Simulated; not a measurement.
# Mg2Na2As2, PBE: a self-consistent calculation at fixed positions

Program: an electronic-structure code (development build), plane waves with its own PAW datasets. The cell is a slab in vacuum. It was generated, and needn't be a real material.

## Input

Lengths are in Å, energies in eV and positions fractional. Keys for the starting density, mixing and convergence are left out.

```yaml
crystal:
  lattice:
    - [4.581692, 0.0, 0.0]
    - [-0.02887, 7.164659, 0.0]
    - [0.0, 0.0, 16.378266]
  atoms:
    - { symbol: Mg, position: [0.008609, 0.988069, 0.197552] }
    - { symbol: Mg, position: [0.50969, 0.999906, 0.064522] }
    - { symbol: Na, position: [0.004667, 0.649381, 0.069125] }
    - { symbol: Na, position: [0.50192, 0.331887, 0.196546] }
    - { symbol: As, position: [0.998036, 0.224014, 0.064129] }
    - { symbol: As, position: [0.523383, 0.771511, 0.199981] }
kpoints:
  mp_grid: { grid: [4, 3, 1], shift: [0.0, 0.0, 0.0] }
magnetization:
  spin_polarized: false
scf:
  occupations: { method: fermi_dirac }
  lower_state_search: "off"
hamiltonian:
  pseudopotentials: { kind: paw }
  xc: pbe
basis:
  ecutwfc: 420
```

## Result

- Free energy: -16533.8992 eV per cell, -2755.6499 eV per atom (its zero depends on the PAW datasets)
- Energy extrapolated to zero smearing: -16533.8874 eV per cell
- Valence electrons: 68
- k-points at the start of the run: 7
- Spin: not polarised

Electrons near each atom are the smooth valence density's integral over a sphere (radii in Å: Mg 1.40, Na 1.40, As 1.40). The spheres may overlap, only waves up to 11 Å⁻¹ are summed, and the values aren't ionic charges.

| Atom | Electrons |
|---|---|
| Mg 1 | 8.86 |
| Mg 2 | 8.84 |
| Na 3 | 8.20 |
| Na 4 | 8.20 |
| As 5 | 13.92 |
| As 6 | 13.93 |

Long-wave Fourier components of the smooth valence density, as its integral over the cell times exp(-iG·r), in electrons:

| h k l | d, Å | Re | Im |
|---|---|---|---|
| 0 0 1 | 16.378 | 41.4 | -45.2 |
| 0 0 2 | 8.189 | -3.77 | -42.9 |
| 0 1 0 | 7.165 | 13.4 | 0.21 |
| 0 1 1 | 6.564 | 12.7 | -13.5 |
| 0 1 -1 | 6.564 | 3.55 | 4.20 |
| 0 0 3 | 5.459 | -15.1 | -11.6 |
| 0 1 2 | 5.392 | -1.53 | -19.1 |
| 0 1 -2 | 5.392 | -0.04 | -2.69 |
| 1 0 0 | 4.582 | 0.14 | 1.93 |
| 1 0 1 | 4.412 | 8.73 | 7.14 |
| 1 0 -1 | 4.412 | 5.59 | -5.44 |
| 0 1 3 | 4.342 | -12.3 | -9.38 |
| 0 1 -3 | 4.342 | 6.78 | -5.71 |
| 0 0 4 | 4.095 | 4.84 | -0.83 |

This state isn't known to be the ground state.
